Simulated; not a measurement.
# SeK2, r2SCAN: a self-consistent calculation at fixed positions

Program: an electronic-structure code (development build), plane waves with its own PAW datasets. The cell is a known structure type with other elements put in, then strained and with its atoms displaced. It was generated, and needn't be a real material.

## Input

Lengths are in Å, energies in eV and positions fractional. Keys for the starting density, mixing and convergence are left out.

```yaml
crystal:
  lattice:
    - [0.047475, 3.764611, 3.71494]
    - [3.836843, 0.012342, 3.750074]
    - [3.785973, 3.748875, 0.063212]
  atoms:
    - { symbol: Se, position: [0.002224, 0.959545, 0.031103] }
    - { symbol: K, position: [0.233066, 0.296189, 0.299249] }
    - { symbol: K, position: [0.749612, 0.787224, 0.739221] }
kpoints:
  mp_grid: { grid: [4, 4, 4], shift: [0.0, 0.0, 0.5] }
magnetization:
  spin_polarized: false
scf:
  occupations: { method: fermi_dirac }
  lower_state_search: "off"
hamiltonian:
  pseudopotentials: { kind: paw }
  xc: r2scan
basis:
  ecutwfc: 500
```

## Result

- Free energy: -8566.6666 eV per cell, -2855.5555 eV per atom (its zero depends on the PAW datasets)
- Energy extrapolated to zero smearing: -8566.6666 eV per cell
- Valence electrons: 34
- k-points at the start of the run: 32
- Spin: not polarised

Electrons near each atom are the smooth valence density's integral over a sphere (radii in Å: Se 1.40, K 1.40). The spheres may overlap, only waves up to 11 Å⁻¹ are summed, and the values aren't ionic charges.

| Atom | Electrons |
|---|---|
| Se 1 | 15.09 |
| K 2 | 7.88 |
| K 3 | 7.88 |

Long-wave Fourier components of the smooth valence density, as the integral over the cell of the density times exp(-iG·r), in electrons:

| h k l | d, Å | Re | Im |
|---|---|---|---|
| 1 1 1 | 4.373 | 15.5 | -0.07 |
| 0 1 0 | 4.353 | 12.7 | 3.50 |
| 1 0 0 | 4.299 | 14.1 | -0.15 |
| 0 0 1 | 4.275 | 10.7 | -2.31 |
| 0 1 1 | 3.787 | 1.64 | 5.11 |
| 1 0 1 | 3.751 | 0.40 | -1.80 |
| 1 1 0 | 3.700 | 0.45 | 5.38 |
| 1 2 1 | 2.682 | 17.0 | -1.98 |
| 1 -1 0 | 2.666 | 18.1 | 0.12 |
| 1 1 2 | 2.663 | 17.4 | -5.17 |
| 2 1 1 | 2.644 | 18.4 | -2.10 |
| 0 1 -1 | 2.624 | 17.5 | 3.06 |
| 1 0 -1 | 2.612 | 18.1 | 3.26 |
| 1 2 2 | 2.294 | 6.61 | 2.73 |

This state isn't known to be the ground state.
